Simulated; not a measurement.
# Co8B2Nd2, PBE: a self-consistent calculation at fixed positions

Program: an electronic-structure code (development build), plane waves with its own PAW datasets. The cell matches entry 1511070 of the Crystallography Open Database, at 1.004 times its volume per atom.

## Input

Lengths are in Å, energies in eV and positions fractional. Keys for the starting density, mixing and convergence are left out.

```yaml
crystal:
  lattice:
    - [2.550625, 4.417808, 0.0]
    - [-2.550625, 4.417808, 0.0]
    - [0.0, 0.0, 6.866759]
  atoms:
    - { symbol: Co, position: [0.3333, 0.3334, 0.0] }
    - { symbol: Co, position: [0.6666, 0.6667, 0.0] }
    - { symbol: B, position: [0.3333, 0.3334, 0.5] }
    - { symbol: B, position: [0.6666, 0.6667, 0.5] }
    - { symbol: Co, position: [0.5, 0.5, 0.285] }
    - { symbol: Co, position: [0.5, 0.0, 0.285] }
    - { symbol: Co, position: [0.0, 0.5, 0.285] }
    - { symbol: Co, position: [0.0, 0.5, 0.715] }
    - { symbol: Co, position: [0.5, 0.0, 0.715] }
    - { symbol: Co, position: [0.5, 0.5, 0.715] }
    - { symbol: Nd, position: [0.0, 0.0, 0.0] }
    - { symbol: Nd, position: [0.0, 0.0, 0.5] }
kpoints:
  mp_grid: { grid: [4, 4, 3], shift: [0.0, 0.0, 0.5] }
magnetization:
  spin_polarized: false
scf:
  occupations: { method: fermi_dirac }
  lower_state_search: "off"
hamiltonian:
  pseudopotentials: { kind: paw }
  xc: pbe
basis:
  ecutwfc: 420
```

## Result

- Free energy: -55983.2473 eV per cell, -4665.2706 eV per atom (its zero depends on the PAW datasets)
- Energy extrapolated to zero smearing: -55982.5978 eV per cell
- Valence electrons: 170
- k-points at the start of the run: 14
- Spin: not polarised

Electrons near each atom are the smooth valence density's integral over a sphere (radii in Å: Co 1.39, B 1.15, Nd 1.40). The spheres may overlap, only waves up to 11 Å⁻¹ are summed, and the values aren't ionic charges.

| Atom | Electrons |
|---|---|
| Co 1 | 16.76 |
| Co 2 | 16.76 |
| B 3 | 3.01 |
| B 4 | 3.01 |
| Co 5 | 17.06 |
| Co 6 | 17.05 |
| Co 7 | 17.05 |
| Co 8 | 17.05 |
| Co 9 | 17.05 |
| Co 10 | 17.06 |
| Nd 11 | 11.67 |
| Nd 12 | 11.63 |

Long-wave Fourier components of the smooth valence density, as its integral over the cell times exp(-iG·r), in electrons:

| h k l | d, Å | Re | Im |
|---|---|---|---|
| 0 0 1 | 6.867 | 5.84 | 0.00 |
| 0 1 0 | 4.418 | -27.0 | 0.01 |
| 1 0 0 | 4.418 | -27.0 | -0.01 |
| 1 1 0 | 4.418 | -27.0 | 0.00 |
| 0 1 1 | 3.715 | -6.01 | 0.00 |
| 0 1 -1 | 3.715 | -6.01 | 0.00 |
| 1 0 1 | 3.715 | -6.01 | 0.00 |
| 1 0 -1 | 3.715 | -6.01 | 0.00 |
| 1 1 1 | 3.715 | -6.00 | 0.00 |
| 1 1 -1 | 3.715 | -6.00 | 0.00 |
| 0 0 2 | 3.433 | -27.3 | 0.00 |
| 0 1 2 | 2.711 | 19.8 | 0.00 |
| 0 1 -2 | 2.711 | 19.8 | 0.00 |
| 1 0 2 | 2.711 | 19.8 | 0.00 |

This state isn't known to be the ground state.
